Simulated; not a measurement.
# TbP, r2SCAN: a self-consistent calculation at fixed positions

Program: an electronic-structure code (development build), plane waves with its own PAW datasets. The cell is a known structure type with other elements put in, at an estimated volume. It was generated, and needn't be a real material.

## Input

Lengths are in Å, energies in eV and positions fractional. Keys for the starting density, mixing and convergence are left out.

```yaml
crystal:
  lattice:
    - [0.0, 2.83011357, 2.83011357]
    - [2.83011357, 0.0, 2.83011357]
    - [2.83011357, 2.83011357, 0.0]
  atoms:
    - { symbol: Tb, position: [0.0, 0.0, 0.0], spin: 6.0 }
    - { symbol: P, position: [0.5, 0.5, 0.5] }
kpoints:
  mp_grid: { grid: [6, 6, 6], shift: [0.0, 0.0, 0.0] }
magnetization:
  spin_polarized: true
scf:
  occupations: { method: gaussian, width: 0.0105 }
hamiltonian:
  pseudopotentials: { kind: paw }
  xc: r2scan
basis:
  ecutwfc: 500
```

## Result

- Free energy: -10719.7631 eV per cell, -5359.8816 eV per atom (its zero depends on the PAW datasets)
- Energy extrapolated to zero smearing: -10719.7631 eV per cell
- Valence electrons: 24
- k-points at the start of the run: 16
- Spin: collinear
- Total spin moment of the cell: about 6.0 μB

Electrons near each atom are the smooth valence density's integral over a sphere (radii in Å: Tb 1.40, P 1.39). The spheres may overlap, only waves up to 11 Å⁻¹ are summed, and the values aren't ionic charges. The spin moments are the program's own, from other spheres that don't overlap.

| Atom | Electrons | Spin moment, μB |
|---|---|---|
| Tb 1 | 16.71 | 5.98 |
| P 2 | 4.70 | -0.06 |

Long-wave Fourier components of the smooth valence density, as its integral over the cell times exp(-iG·r), in electrons:

| h k l | d, Å | Re | Im |
|---|---|---|---|
| 0 0 1 | 3.268 | 10.0 | 0.00 |
| 0 1 0 | 3.268 | 10.0 | 0.00 |
| 1 0 0 | 3.268 | 10.0 | 0.00 |
| 1 1 1 | 3.268 | 10.0 | 0.00 |
| 0 1 1 | 2.830 | 12.6 | 0.00 |
| 1 0 1 | 2.830 | 12.6 | 0.00 |
| 1 1 0 | 2.830 | 12.6 | 0.00 |
| 0 1 -1 | 2.001 | 7.88 | 0.00 |
| 1 0 -1 | 2.001 | 7.88 | 0.00 |
| 1 1 2 | 2.001 | 7.88 | 0.00 |
| 1 -1 0 | 2.001 | 7.88 | 0.00 |
| 1 2 1 | 2.001 | 7.88 | 0.00 |
| 2 1 1 | 2.001 | 7.88 | 0.00 |
| 0 1 2 | 1.707 | 6.08 | 0.00 |

This state isn't known to be the ground state. An open f shell has many self-consistent states, and a run often ends in a higher one.
